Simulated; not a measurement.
# Cs2Nd2Zn2Pd6, a composed functional: a self-consistent calculation at fixed positions

Program: an electronic-structure code (development build), plane waves with its own PAW datasets. The cell is a known structure type with other elements put in, then strained and with its atoms displaced. It was generated, and needn't be a real material.

## Input

Lengths are in Å, energies in eV and positions fractional. Keys for the starting density, mixing and convergence are left out.

```yaml
crystal:
  lattice:
    - [4.030366, -0.036535, -0.040229]
    - [2.083283, -7.515908, 0.035425]
    - [0.106783, 0.07909, -10.812445]
  atoms:
    - { symbol: Cs, position: [0.764281, 0.499831, 0.744056] }
    - { symbol: Cs, position: [0.26935, 0.469078, 0.259947] }
    - { symbol: Nd, position: [0.988342, 0.016625, 0.017401] }
    - { symbol: Nd, position: [0.011338, 0.990211, 0.499653] }
    - { symbol: Zn, position: [0.424167, 0.098941, 0.75817] }
    - { symbol: Zn, position: [0.557947, 0.9075, 0.259376] }
    - { symbol: Pd, position: [0.31811, 0.264701, 0.940953] }
    - { symbol: Pd, position: [0.667359, 0.733839, 0.432577] }
    - { symbol: Pd, position: [0.621277, 0.750577, 0.055936] }
    - { symbol: Pd, position: [0.406016, 0.265988, 0.555534] }
    - { symbol: Pd, position: [0.060625, 0.889092, 0.742597] }
    - { symbol: Pd, position: [0.916714, 0.119413, 0.259519] }
kpoints:
  mp_grid: { grid: [5, 3, 2], shift: [0.5, 0.0, 0.5] }
magnetization:
  spin_polarized: false
scf:
  occupations: { method: fermi_dirac }
  lower_state_search: "off"
hamiltonian:
  pseudopotentials: { kind: paw }
  xc: { exchange: rpbe, correlation: lyp }
basis:
  ecutwfc: 420
```

## Result

- Free energy: -74536.2408 eV per cell, -6211.3534 eV per atom (its zero depends on the PAW datasets)
- Energy extrapolated to zero smearing: -74535.6790 eV per cell
- Valence electrons: 178
- k-points at the start of the run: 15
- Spin: not polarised

Electrons near each atom are the smooth valence density's integral over a sphere (radii in Å: Cs 1.40, Nd 1.40, Zn 1.40, Pd 1.40). The spheres may overlap, only waves up to 11 Å⁻¹ are summed, and the values aren't ionic charges.

| Atom | Electrons |
|---|---|
| Cs 1 | 6.72 |
| Cs 2 | 6.72 |
| Nd 3 | 11.61 |
| Nd 4 | 11.63 |
| Zn 5 | 11.47 |
| Zn 6 | 11.54 |
| Pd 7 | 17.34 |
| Pd 8 | 17.35 |
| Pd 9 | 17.25 |
| Pd 10 | 17.26 |
| Pd 11 | 17.29 |
| Pd 12 | 17.38 |

Long-wave Fourier components of the smooth valence density, as its integral over the cell times exp(-iG·r), in electrons:

| h k l | d, Å | Re | Im |
|---|---|---|---|
| 0 0 1 | 10.810 | -2.49 | -2.30 |
| 0 1 0 | 7.496 | 48.4 | -2.91 |
| 0 1 -1 | 6.204 | -12.3 | -0.14 |
| 0 1 1 | 6.117 | 14.0 | -3.11 |
| 0 0 2 | 5.405 | 2.50 | 2.90 |
| 0 1 -2 | 4.416 | -13.3 | 1.71 |
| 0 1 2 | 4.353 | -11.5 | -0.92 |
| 1 1 0 | 3.909 | -15.2 | 1.23 |
| 1 0 0 | 3.873 | -9.90 | 2.07 |
| 0 2 0 | 3.748 | -18.8 | 3.04 |
| 1 1 1 | 3.695 | -20.2 | -7.11 |
| 1 0 1 | 3.674 | 26.9 | -4.12 |
| 1 1 -1 | 3.658 | 10.1 | -6.90 |
| 1 0 -1 | 3.620 | -24.8 | -7.04 |

This state isn't known to be the ground state.
